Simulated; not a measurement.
# Ru6Zr6Si6, r2SCAN: a self-consistent calculation at fixed positions

Program: an electronic-structure code (development build), plane waves with its own PAW datasets. The cell is a slab in vacuum. It was generated, and needn't be a real material.

## Input

Lengths are in Å, energies in eV and positions fractional. Keys for the starting density, mixing and convergence are left out.

```yaml
crystal:
  lattice:
    - [6.700014, 0.0, 0.0]
    - [-3.35736, -5.755792, 0.0]
    - [0.0, 0.0, 22.60962078]
  atoms:
    - { symbol: Ru, position: [0.727119, 0.711969, 0.45546187] }
    - { symbol: Ru, position: [0.732631, 0.740904, 0.6159429] }
    - { symbol: Ru, position: [0.250096, 0.979729, 0.46523728] }
    - { symbol: Ru, position: [0.301652, 0.014476, 0.62405385] }
    - { symbol: Ru, position: [0.989493, 0.236529, 0.46390933] }
    - { symbol: Ru, position: [0.974634, 0.211835, 0.61549076] }
    - { symbol: Zr, position: [0.428536, 0.434038, 0.38277574] }
    - { symbol: Zr, position: [0.40043, 0.388803, 0.54702405] }
    - { symbol: Zr, position: [0.563109, 0.999246, 0.37594616] }
    - { symbol: Zr, position: [0.63022, 0.039982, 0.54684458] }
    - { symbol: Zr, position: [0.998833, 0.581426, 0.37942523] }
    - { symbol: Zr, position: [0.055217, 0.570973, 0.54044038] }
    - { symbol: Si, position: [0.019097, 0.005342, 0.37872372] }
    - { symbol: Si, position: [0.992301, 0.97685, 0.5346169] }
    - { symbol: Si, position: [0.665626, 0.365385, 0.4721566] }
    - { symbol: Si, position: [0.636908, 0.307029, 0.61613446] }
    - { symbol: Si, position: [0.361183, 0.61796, 0.46232338] }
    - { symbol: Si, position: [0.340149, 0.648769, 0.61969723] }
kpoints:
  mp_grid: { grid: [3, 3, 1], shift: [0.0, 0.0, 0.0] }
magnetization:
  spin_polarized: false
scf:
  occupations: { method: fermi_dirac }
  lower_state_search: "off"
hamiltonian:
  pseudopotentials: { kind: paw }
  xc: r2scan
efield:
  axis: 3
  dipole_correction: true
basis:
  ecutwfc: 500
```

## Result

- Free energy: -64347.3533 eV per cell, -3574.8530 eV per atom (its zero depends on the PAW datasets)
- Energy extrapolated to zero smearing: -64347.0696 eV per cell
- Valence electrons: 192
- k-points at the start of the run: 5
- Spin: not polarised

Electrons near each atom are the smooth valence density's integral over a sphere (radii in Å: Ru 1.40, Zr 1.40, Si 1.40). The spheres may overlap, only waves up to 11 Å⁻¹ are summed, and the values aren't ionic charges.

| Atom | Electrons |
|---|---|
| Ru 1 | 15.74 |
| Ru 2 | 15.20 |
| Ru 3 | 15.28 |
| Ru 4 | 15.27 |
| Ru 5 | 15.41 |
| Ru 6 | 15.26 |
| Zr 7 | 10.20 |
| Zr 8 | 10.45 |
| Zr 9 | 9.79 |
| Zr 10 | 10.42 |
| Zr 11 | 9.86 |
| Zr 12 | 10.27 |
| Si 13 | 3.38 |
| Si 14 | 4.08 |
| Si 15 | 4.09 |
| Si 16 | 4.11 |
| Si 17 | 4.21 |
| Si 18 | 3.63 |

Long-wave Fourier components of the smooth valence density, as its integral over the cell times exp(-iG·r), in electrons:

| h k l | d, Å | Re | Im |
|---|---|---|---|
| 0 0 1 | 22.610 | -161 | 8.17 |
| 0 0 2 | 11.305 | 86.1 | -11.1 |
| 0 0 3 | 7.537 | -8.60 | 5.94 |
| 1 -1 0 | 5.794 | 10.7 | 2.50 |
| 1 0 0 | 5.787 | 5.16 | 1.10 |
| 0 1 0 | 5.756 | 12.5 | -3.35 |
| 0 0 4 | 5.652 | -35.8 | 5.73 |
| 1 -1 1 | 5.612 | -11.6 | 2.09 |
| 1 -1 -1 | 5.612 | -7.59 | -7.40 |
| 1 0 1 | 5.607 | -6.08 | 1.90 |
| 1 0 -1 | 5.607 | -5.36 | -3.68 |
| 0 1 1 | 5.578 | -5.69 | 13.0 |
| 0 1 -1 | 5.578 | -13.4 | -6.49 |
| 1 -1 2 | 5.156 | 10.4 | -2.14 |

This state isn't known to be the ground state.
